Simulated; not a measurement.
# K2Sb2O6, HSE06: a self-consistent calculation at fixed positions

Program: an electronic-structure code (development build), plane waves with its own PAW datasets. The cell is a known structure type with other elements put in, at an estimated volume. It was generated, and needn't be a real material.

## Input

Lengths are in Å, energies in eV and positions fractional. Keys for the starting density, mixing and convergence are left out.

```yaml
crystal:
  lattice:
    - [2.867181, 4.966102, 0.0]
    - [-2.867181, 4.966102, 0.0]
    - [0.0, -3.310731, 5.744822]
  atoms:
    - { symbol: K, position: [0.6391, 0.6391, 0.9173] }
    - { symbol: K, position: [0.3609, 0.3609, 0.0827] }
    - { symbol: Sb, position: [0.83904, 0.83904, 0.51712] }
    - { symbol: Sb, position: [0.16096, 0.16096, 0.48288] }
    - { symbol: O, position: [0.8099, 0.0413, 0.2914] }
    - { symbol: O, position: [0.4402, 0.8099, 0.2914] }
    - { symbol: O, position: [0.0413, 0.4402, 0.2914] }
    - { symbol: O, position: [0.1901, 0.9587, 0.7086] }
    - { symbol: O, position: [0.5598, 0.1901, 0.7086] }
    - { symbol: O, position: [0.9587, 0.5598, 0.7086] }
kpoints:
  mp_grid: { grid: [2, 2, 2], shift: [0, 0, 0] }
magnetization:
  spin_polarized: false
scf:
  occupations: { method: fermi_dirac }
hamiltonian:
  pseudopotentials: { kind: paw }
  xc: hse06
basis:
  ecutwfc: 420
```

## Result

The hybrid ran on the mesh above. Its free energy and density were then corrected to a 4×4×3 mesh, by adding the change that a PBE run showed between the two meshes.

- Free energy: -19456.7129 eV per cell, -1945.6713 eV per atom (its zero depends on the PAW datasets)
- Valence electrons: 84
- k-points at the start of the run: 4
- Spin: not polarised

Electrons near each atom are the smooth valence density's integral over a sphere (radii in Å: K 1.40, Sb 1.40, O 0.95). The spheres may overlap, only waves up to 11 Å⁻¹ are summed, and the values aren't ionic charges.

| Atom | Electrons |
|---|---|
| K 1 | 7.92 |
| K 2 | 7.92 |
| Sb 3 | 13.06 |
| Sb 4 | 13.06 |
| O 5 | 5.62 |
| O 6 | 5.62 |
| O 7 | 5.62 |
| O 8 | 5.62 |
| O 9 | 5.62 |
| O 10 | 5.62 |

Long-wave Fourier components of the smooth valence density, as its integral over the cell times exp(-iG·r), in electrons:

| h k l | d, Å | Re | Im |
|---|---|---|---|
| 0 0 1 | 5.745 | -20.3 | 0.00 |
| 0 1 0 | 4.772 | 7.69 | 0.00 |
| 1 0 0 | 4.772 | 7.69 | 0.00 |
| 1 1 -1 | 4.772 | 7.69 | 0.00 |
| 0 1 -1 | 4.303 | -16.0 | 0.00 |
| 1 0 -1 | 4.303 | -16.0 | 0.00 |
| 1 1 0 | 4.303 | -16.0 | 0.00 |
| 0 1 1 | 3.255 | -19.7 | 0.00 |
| 1 0 1 | 3.255 | -19.7 | 0.00 |
| 1 1 -2 | 3.255 | -19.7 | 0.00 |
| 0 0 2 | 2.872 | -1.34 | 0.00 |
| 1 2 -1 | 2.867 | 14.4 | 0.00 |
| 1 -1 0 | 2.867 | 14.4 | 0.00 |
| 2 1 -1 | 2.867 | 14.4 | 0.00 |

This state isn't known to be the ground state.
